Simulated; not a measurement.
# Ti2O2Cl2, PBE0: a self-consistent calculation at fixed positions

Program: an electronic-structure code (development build), plane waves with its own PAW datasets. The cell is a known structure type with other elements put in, then strained and with its atoms displaced. It was generated, and needn't be a real material.

## Input

Lengths are in Å, energies in eV and positions fractional. Keys for the starting density, mixing and convergence are left out.

```yaml
crystal:
  lattice:
    - [3.591966, 0.000287, -0.00074]
    - [0.000265, 3.309691, -0.001668]
    - [-0.001667, -0.00408, 8.095055]
  atoms:
    - { symbol: Ti, position: [0.268331, 0.763734, 0.126706], spin: 1.0 }
    - { symbol: Ti, position: [0.730419, 0.269533, 0.886049], spin: 1.0 }
    - { symbol: O, position: [0.259303, 0.259631, 0.956625], spin: 0.0 }
    - { symbol: O, position: [0.712076, 0.803052, 0.053173], spin: 0.0 }
    - { symbol: Cl, position: [0.262504, 0.250245, 0.34847], spin: 0.0 }
    - { symbol: Cl, position: [0.740541, 0.750478, 0.673385], spin: 0.0 }
kpoints:
  mp_grid: { grid: [5, 5, 3], shift: [0, 0, 0] }
magnetization:
  spin_polarized: true
scf:
  occupations: { method: cold, width: 0.1388 }
hamiltonian:
  pseudopotentials: { kind: paw }
  xc: pbe0
basis:
  ecutwfc: 420
```

## Result

- Free energy: -8303.3275 eV per cell, -1383.8879 eV per atom (its zero depends on the PAW datasets)
- Energy extrapolated to zero smearing: -8303.3275 eV per cell
- Valence electrons: 50
- k-points at the start of the run: 38
- Spin: collinear
- Total spin moment of the cell: about 2.0 μB

Electrons near each atom are the smooth valence density's integral over a sphere (radii in Å: Ti 1.40, O 0.95, Cl 1.28). The spheres may overlap, only waves up to 11 Å⁻¹ are summed, and the values aren't ionic charges. The spin moments are the program's own, from other spheres that don't overlap.

| Atom | Electrons | Spin moment, μB |
|---|---|---|
| Ti 1 | 11.79 | 0.59 |
| Ti 2 | 11.72 | 0.62 |
| O 3 | 5.91 | 0.00 |
| O 4 | 5.94 | -0.01 |
| Cl 5 | 6.29 | 0.01 |
| Cl 6 | 6.31 | 0.01 |

Long-wave Fourier components of the smooth valence density, as its integral over the cell times exp(-iG·r), in electrons:

| h k l | d, Å | Re | Im |
|---|---|---|---|
| 0 0 1 | 8.095 | 20.2 | -0.52 |
| 0 0 2 | 4.048 | 5.16 | 0.02 |
| 1 0 0 | 3.592 | -4.07 | -0.15 |
| 0 1 0 | 3.310 | 1.02 | -0.23 |
| 1 0 -1 | 3.284 | 12.1 | 0.29 |
| 1 0 1 | 3.283 | -16.9 | 1.02 |
| 0 1 -1 | 3.065 | -5.44 | 1.36 |
| 0 1 1 | 3.062 | 7.29 | -1.88 |
| 0 0 3 | 2.698 | 2.62 | -0.70 |
| 1 0 -2 | 2.687 | 2.43 | -0.43 |
| 1 0 2 | 2.686 | -4.20 | 0.33 |
| 0 1 -2 | 2.563 | -21.0 | 0.17 |
| 0 1 2 | 2.561 | 22.4 | -4.39 |
| 1 1 0 | 2.434 | -0.46 | -0.35 |

This state isn't known to be the ground state. A hybrid can settle in a wrong state on a partly filled d or f shell, so these values are doubtful.
